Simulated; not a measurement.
# Bi4Mn4O12, PBE +U: a self-consistent calculation at fixed positions

Program: an electronic-structure code (development build), plane waves with its own PAW datasets. The cell is a known structure type with other elements put in, at an estimated volume. It was generated, and needn't be a real material. It carries a charge of -1 e.

## Input

Lengths are in Å, energies in eV and positions fractional. Keys for the starting density, mixing and convergence are left out.

```yaml
crystal:
  lattice:
    - [5.59094357, 9.68379272, 0.0]
    - [-2.79547178, 4.84189636, 0.0]
    - [0.0, -3.22793058, 4.62509622]
  atoms:
    - { symbol: Bi, position: [0.0, 0.0, 0.0], spin: 0.0 }
    - { symbol: Bi, position: [0.5, 0.0, 0.0], spin: 0.0 }
    - { symbol: Bi, position: [0.25, 0.5, 0.5], spin: 0.0 }
    - { symbol: Bi, position: [0.75, 0.5, 0.5], spin: 0.0 }
    - { symbol: Mn, position: [0.1106, 0.2212, 0.6636], spin: 4.5 }
    - { symbol: Mn, position: [0.6106, 0.2212, 0.6636], spin: 4.5 }
    - { symbol: Mn, position: [0.3606, 0.7212, 0.1636], spin: -4.5 }
    - { symbol: Mn, position: [0.8606, 0.7212, 0.1636], spin: -4.5 }
    - { symbol: O, position: [0.19865, 0.5233, 0.8629], spin: 0.0 }
    - { symbol: O, position: [0.69865, 0.5233, 0.8629], spin: 0.0 }
    - { symbol: O, position: [0.47115, 0.3973, 0.8629], spin: 0.0 }
    - { symbol: O, position: [0.97115, 0.3973, 0.8629], spin: 0.0 }
    - { symbol: O, position: [0.26165, 0.9423, 0.8629], spin: 0.0 }
    - { symbol: O, position: [0.76165, 0.9423, 0.8629], spin: 0.0 }
    - { symbol: O, position: [0.22115, 0.0233, 0.3629], spin: 0.0 }
    - { symbol: O, position: [0.72115, 0.0233, 0.3629], spin: 0.0 }
    - { symbol: O, position: [0.01165, 0.8973, 0.3629], spin: 0.0 }
    - { symbol: O, position: [0.51165, 0.8973, 0.3629], spin: 0.0 }
    - { symbol: O, position: [0.44865, 0.4423, 0.3629], spin: 0.0 }
    - { symbol: O, position: [0.94865, 0.4423, 0.3629], spin: 0.0 }
kpoints:
  mp_grid: { grid: [2, 4, 4], shift: [0.5, 0.0, 0.0] }
magnetization:
  spin_polarized: true
scf:
  occupations: { method: fermi_dirac }
hamiltonian:
  pseudopotentials: { kind: paw }
  xc: pbe
  hubbard:
    projectors: all-electron-ortho-atomic
    sites: [{ species: Mn, l: d, u_eff: 1.72 }]
total_charge: -1
basis:
  ecutwfc: 420
```

## Result

- Free energy: -71973.2856 eV per cell, -3598.6643 eV per atom (its zero depends on the PAW datasets)
- Energy extrapolated to zero smearing: -71973.2437 eV per cell
- Valence electrons: 193
- k-points at the start of the run: 16
- Spin: collinear
- Total spin moment of the cell: about -17.0 μB

Electrons near each atom are the smooth valence density's integral over a sphere (radii in Å: Bi 1.40, Mn 1.40, O 0.95). The spheres may overlap, only waves up to 11 Å⁻¹ are summed, and the values aren't ionic charges. The spin moments are the program's own, from other spheres that don't overlap.

| Atom | Electrons | Spin moment, μB |
|---|---|---|
| Bi 1 | 12.66 | -0.02 |
| Bi 2 | 12.66 | -0.02 |
| Bi 3 | 12.66 | -0.02 |
| Bi 4 | 12.66 | -0.02 |
| Mn 5 | 14.99 | -3.48 |
| Mn 6 | 14.99 | -3.48 |
| Mn 7 | 14.99 | -3.48 |
| Mn 8 | 14.99 | -3.48 |
| O 9 | 5.69 | -0.03 |
| O 10 | 5.69 | -0.03 |
| O 11 | 5.69 | -0.03 |
| O 12 | 5.69 | -0.03 |
| O 13 | 5.69 | -0.03 |
| O 14 | 5.69 | -0.03 |
| O 15 | 5.69 | -0.03 |
| O 16 | 5.69 | -0.03 |
| O 17 | 5.69 | -0.03 |
| O 18 | 5.69 | -0.03 |
| O 19 | 5.69 | -0.03 |
| O 20 | 5.69 | -0.03 |

Long-wave Fourier components of the smooth valence density, as the integral over the cell of the density times exp(-iG·r), in electrons:

| h k l | d, Å | Re | Im |
|---|---|---|---|
| 2 0 -1 | 3.970 | -17.4 | 28.6 |
| 0 1 -1 | 3.970 | -17.4 | 28.6 |
| 2 1 0 | 3.970 | -17.4 | -28.6 |
| 2 0 1 | 2.820 | 50.7 | 14.1 |
| 0 1 1 | 2.820 | 50.7 | 14.1 |
| 2 1 -2 | 2.820 | 50.7 | -14.1 |
| 2 -1 0 | 2.796 | 49.0 | 0.00 |
| 4 1 -1 | 2.796 | 49.0 | 0.00 |
| 2 2 -1 | 2.796 | 49.0 | 0.00 |
| 2 -1 1 | 2.392 | -16.9 | 14.4 |
| 2 -1 -1 | 2.392 | 16.9 | 14.4 |
| 4 1 0 | 2.392 | 16.9 | -14.4 |
| 2 2 0 | 2.392 | -16.9 | 14.4 |
| 4 1 -2 | 2.392 | -16.9 | -14.4 |

This state isn't known to be the ground state.
